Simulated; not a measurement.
# Gd4Sn2S10, PBE: a self-consistent calculation at fixed positions

Program: an electronic-structure code (development build), plane waves with its own PAW datasets. The cell is strained, with displaced atoms. It was generated, and needn't be a real material.

## Input

Lengths are in Å, energies in eV and positions fractional. Keys for the starting density, mixing and convergence are left out.

```yaml
crystal:
  lattice:
    - [7.334317, -0.049085, 0.106023]
    - [-0.071663, 11.064418, -0.038248]
    - [0.052397, -0.012947, 3.653627]
  atoms:
    - { symbol: Gd, position: [0.475348, 0.174967, 0.538122] }
    - { symbol: Gd, position: [0.542112, 0.825864, 0.44478] }
    - { symbol: Gd, position: [0.950674, 0.346731, 0.512204] }
    - { symbol: Gd, position: [0.030115, 0.661845, 0.579616] }
    - { symbol: Sn, position: [0.999268, 0.003948, 0.911396] }
    - { symbol: Sn, position: [0.467518, 0.487501, 0.026394] }
    - { symbol: S, position: [0.820818, 0.076206, 0.496085] }
    - { symbol: S, position: [0.189239, 0.908576, 0.49494] }
    - { symbol: S, position: [0.353326, 0.405735, 0.443471] }
    - { symbol: S, position: [0.675239, 0.599071, 0.496214] }
    - { symbol: S, position: [0.185596, 0.181388, 0.001788] }
    - { symbol: S, position: [0.854939, 0.810069, 0.976698] }
    - { symbol: S, position: [0.6825, 0.314041, 0.022914] }
    - { symbol: S, position: [0.346149, 0.671266, 0.019991] }
    - { symbol: S, position: [0.499369, 0.016407, 0.979526] }
    - { symbol: S, position: [0.959803, 0.515639, 0.989951] }
kpoints:
  mp_grid: { grid: [3, 2, 5], shift: [0.5, 0.0, 0.5] }
magnetization:
  spin_polarized: false
scf:
  occupations: { method: fermi_dirac }
  lower_state_search: "off"
hamiltonian:
  pseudopotentials: { kind: paw }
  xc: pbe
basis:
  ecutwfc: 420
```

## Result

- Free energy: -58383.2015 eV per cell, -3648.9501 eV per atom (its zero depends on the PAW datasets)
- Energy extrapolated to zero smearing: -58381.6849 eV per cell
- Valence electrons: 160
- k-points at the start of the run: 16
- Spin: not polarised

Electrons near each atom are the smooth valence density's integral over a sphere (radii in Å: Gd 1.40, Sn 1.40, S 1.32). The spheres may overlap, only waves up to 11 Å⁻¹ are summed, and the values aren't ionic charges.

| Atom | Electrons |
|---|---|
| Gd 1 | 16.09 |
| Gd 2 | 15.89 |
| Gd 3 | 15.94 |
| Gd 4 | 16.20 |
| Sn 5 | 12.73 |
| Sn 6 | 13.07 |
| S 7 | 5.58 |
| S 8 | 5.48 |
| S 9 | 6.03 |
| S 10 | 5.42 |
| S 11 | 5.44 |
| S 12 | 5.51 |
| S 13 | 5.52 |
| S 14 | 5.57 |
| S 15 | 5.50 |
| S 16 | 5.71 |

Long-wave Fourier components of the smooth valence density, as its integral over the cell times exp(-iG·r), in electrons:

| h k l | d, Å | Re | Im |
|---|---|---|---|
| 0 1 0 | 11.063 | -3.06 | -0.41 |
| 1 0 0 | 7.332 | -1.37 | 2.60 |
| 1 -1 0 | 6.148 | -4.52 | -3.43 |
| 1 1 0 | 6.075 | -4.39 | 3.89 |
| 0 2 0 | 5.532 | -1.52 | -0.62 |
| 1 -2 0 | 4.444 | 12.8 | -1.34 |
| 1 2 0 | 4.388 | -2.92 | -3.29 |
| 0 3 0 | 3.688 | 1.96 | -4.33 |
| 2 0 0 | 3.666 | 53.6 | 7.97 |
| 0 0 1 | 3.652 | -21.9 | 7.71 |
| 2 -1 0 | 3.493 | -15.3 | -9.10 |
| 0 1 -1 | 3.475 | -0.92 | -4.11 |
| 2 1 0 | 3.466 | 11.8 | -7.32 |
| 0 1 1 | 3.461 | 0.78 | 3.56 |

This state isn't known to be the ground state.
